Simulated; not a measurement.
# EuGeS4Li2, a composed functional: a self-consistent calculation at fixed positions

Program: an electronic-structure code (development build), plane waves with its own PAW datasets. The cell is a slab in vacuum. It was generated, and needn't be a real material.

## Input

Lengths are in Å, energies in eV and positions fractional. Keys for the starting density, mixing and convergence are left out.

```yaml
crystal:
  lattice:
    - [5.885233, 0.0, 0.0]
    - [-2.415066, -5.38088, 0.0]
    - [0.0, 0.0, 17.808336]
  atoms:
    - { symbol: Eu, position: [0.032247, 0.975096, 0.019207] }
    - { symbol: Ge, position: [0.747345, 0.263524, 0.158456] }
    - { symbol: S, position: [0.367118, 0.245467, 0.146443] }
    - { symbol: S, position: [0.723025, 0.886875, 0.16731] }
    - { symbol: S, position: [0.928739, 0.477068, 0.253157] }
    - { symbol: S, position: [0.947429, 0.449879, 0.058898] }
    - { symbol: Li, position: [0.084173, 0.906505, 0.226605] }
    - { symbol: Li, position: [0.383736, 0.615565, 0.089878] }
kpoints:
  mp_grid: { grid: [4, 4, 1], shift: [0.0, 0.5, 0.0] }
magnetization:
  spin_polarized: false
scf:
  occupations: { method: fermi_dirac }
  lower_state_search: "off"
hamiltonian:
  pseudopotentials: { kind: paw }
  xc: { exchange: slater, correlation: pbe }
basis:
  ecutwfc: 420
```

## Result

- Free energy: -16480.2875 eV per cell, -2060.0359 eV per atom (its zero depends on the PAW datasets)
- Energy extrapolated to zero smearing: -16479.7903 eV per cell
- Valence electrons: 61
- k-points at the start of the run: 8
- Spin: not polarised

Electrons near each atom are the smooth valence density's integral over a sphere (radii in Å: Eu 1.40, Ge 1.40, S 1.32, Li 1.40). The spheres may overlap, only waves up to 11 Å⁻¹ are summed, and the values aren't ionic charges.

| Atom | Electrons |
|---|---|
| Eu 1 | 14.68 |
| Ge 2 | 13.67 |
| S 3 | 5.31 |
| S 4 | 5.31 |
| S 5 | 5.32 |
| S 6 | 5.34 |
| Li 7 | 2.80 |
| Li 8 | 2.83 |

Long-wave Fourier components of the smooth valence density, as its integral over the cell times exp(-iG·r), in electrons:

| h k l | d, Å | Re | Im |
|---|---|---|---|
| 0 0 1 | 17.808 | 38.6 | -36.0 |
| 0 0 2 | 8.904 | 2.46 | -32.8 |
| 0 0 3 | 5.936 | -7.42 | -8.65 |
| 0 1 0 | 5.381 | 6.84 | -10.9 |
| 1 0 0 | 5.369 | 18.2 | 11.4 |
| 0 1 1 | 5.151 | -0.72 | -4.16 |
| 0 1 -1 | 5.151 | 19.0 | -6.94 |
| 1 0 1 | 5.141 | 24.9 | -1.25 |
| 1 0 -1 | 5.141 | 2.06 | 8.99 |
| 1 -1 0 | 4.946 | -1.48 | -6.21 |
| 1 -1 1 | 4.766 | 2.28 | 4.79 |
| 1 -1 -1 | 4.766 | 7.85 | -12.0 |
| 0 1 2 | 4.605 | -1.03 | 3.65 |
| 0 1 -2 | 4.605 | 20.6 | 7.02 |

This state isn't known to be the ground state.
